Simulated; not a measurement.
# TiAgK2F6, r2SCAN +U: a self-consistent calculation at fixed positions

Program: an electronic-structure code (development build), plane waves with its own PAW datasets. The cell is a known structure type with other elements put in, at an estimated volume. It was generated, and needn't be a real material.

## Input

Lengths are in Å, energies in eV and positions fractional. Keys for the starting density, mixing and convergence are left out.

```yaml
crystal:
  lattice:
    - [0.0, 4.31793419, 4.31793419]
    - [4.31793419, 0.0, 4.31793419]
    - [4.31793419, 4.31793419, 0.0]
  atoms:
    - { symbol: Ti, position: [0.0, 0.0, 0.0], spin: 1.0 }
    - { symbol: Ag, position: [0.5, 0.5, 0.5] }
    - { symbol: K, position: [0.25, 0.25, 0.25] }
    - { symbol: K, position: [0.75, 0.75, 0.75] }
    - { symbol: F, position: [0.769804946, 0.230195054, 0.230195054] }
    - { symbol: F, position: [0.230195054, 0.769804946, 0.769804946] }
    - { symbol: F, position: [0.230195054, 0.769804946, 0.230195054] }
    - { symbol: F, position: [0.769804946, 0.230195054, 0.769804946] }
    - { symbol: F, position: [0.230195054, 0.230195054, 0.769804946] }
    - { symbol: F, position: [0.769804946, 0.769804946, 0.230195054] }
kpoints:
  mp_grid: { grid: [4, 4, 4], shift: [0.0, 0.0, 0.0] }
magnetization:
  spin_polarized: true
scf:
  occupations: { method: fermi_dirac, width: 0.0152 }
hamiltonian:
  pseudopotentials: { kind: paw }
  xc: r2scan
  hubbard:
    projectors: all-electron-ortho-atomic
    sites: [{ species: Ti, l: d, u_eff: 5.07 }]
basis:
  ecutwfc: 500
```

## Result

- Free energy: -18061.1796 eV per cell, -1806.1180 eV per atom (its zero depends on the PAW datasets)
- Energy extrapolated to zero smearing: -18061.1796 eV per cell
- Valence electrons: 91
- k-points at the start of the run: 36 (the crystal's symmetry wasn't imposed)
- Spin: collinear
- Total spin moment of the cell: about 1.0 μB

Electrons near each atom are the smooth valence density's integral over a sphere (radii in Å: Ti 1.40, Ag 1.40, K 1.40, F 0.96). The spheres may overlap, only waves up to 11 Å⁻¹ are summed, and the values aren't ionic charges. The spin moments are the program's own, from other spheres that don't overlap.

| Atom | Electrons | Spin moment, μB |
|---|---|---|
| Ti 1 | 11.37 | 0.74 |
| Ag 2 | 17.95 | 0.00 |
| K 3 | 7.78 | 0.00 |
| K 4 | 7.78 | 0.00 |
| F 5 | 6.76 | 0.01 |
| F 6 | 6.76 | 0.01 |
| F 7 | 6.76 | 0.00 |
| F 8 | 6.76 | 0.00 |
| F 9 | 6.76 | 0.00 |
| F 10 | 6.76 | 0.00 |

Eigenvalues of the Hubbard occupation matrices (spin up; spin down):

- Ti 1 3d: 0.08 0.08 0.17 0.18 0.99; 0.06 0.07 0.07 0.16 0.16

Long-wave Fourier components of the smooth valence density, as its integral over the cell times exp(-iG·r), in electrons:

| h k l | d, Å | Re | Im |
|---|---|---|---|
| 0 0 1 | 4.986 | -1.91 | 0.00 |
| 0 1 0 | 4.986 | -1.91 | 0.00 |
| 1 0 0 | 4.986 | -1.87 | 0.00 |
| 1 1 1 | 4.986 | -1.87 | 0.00 |
| 0 1 1 | 4.318 | 24.3 | 0.00 |
| 1 0 1 | 4.318 | 24.4 | 0.00 |
| 1 1 0 | 4.318 | 24.4 | 0.00 |
| 0 1 -1 | 3.053 | 19.8 | 0.00 |
| 1 0 -1 | 3.053 | 19.8 | 0.00 |
| 1 1 2 | 3.053 | 19.8 | 0.00 |
| 1 2 1 | 3.053 | 19.8 | 0.00 |
| 1 -1 0 | 3.053 | 19.8 | 0.00 |
| 2 1 1 | 3.053 | 20.0 | 0.00 |
| 0 1 2 | 2.604 | -6.29 | 0.00 |

This state isn't known to be the ground state.
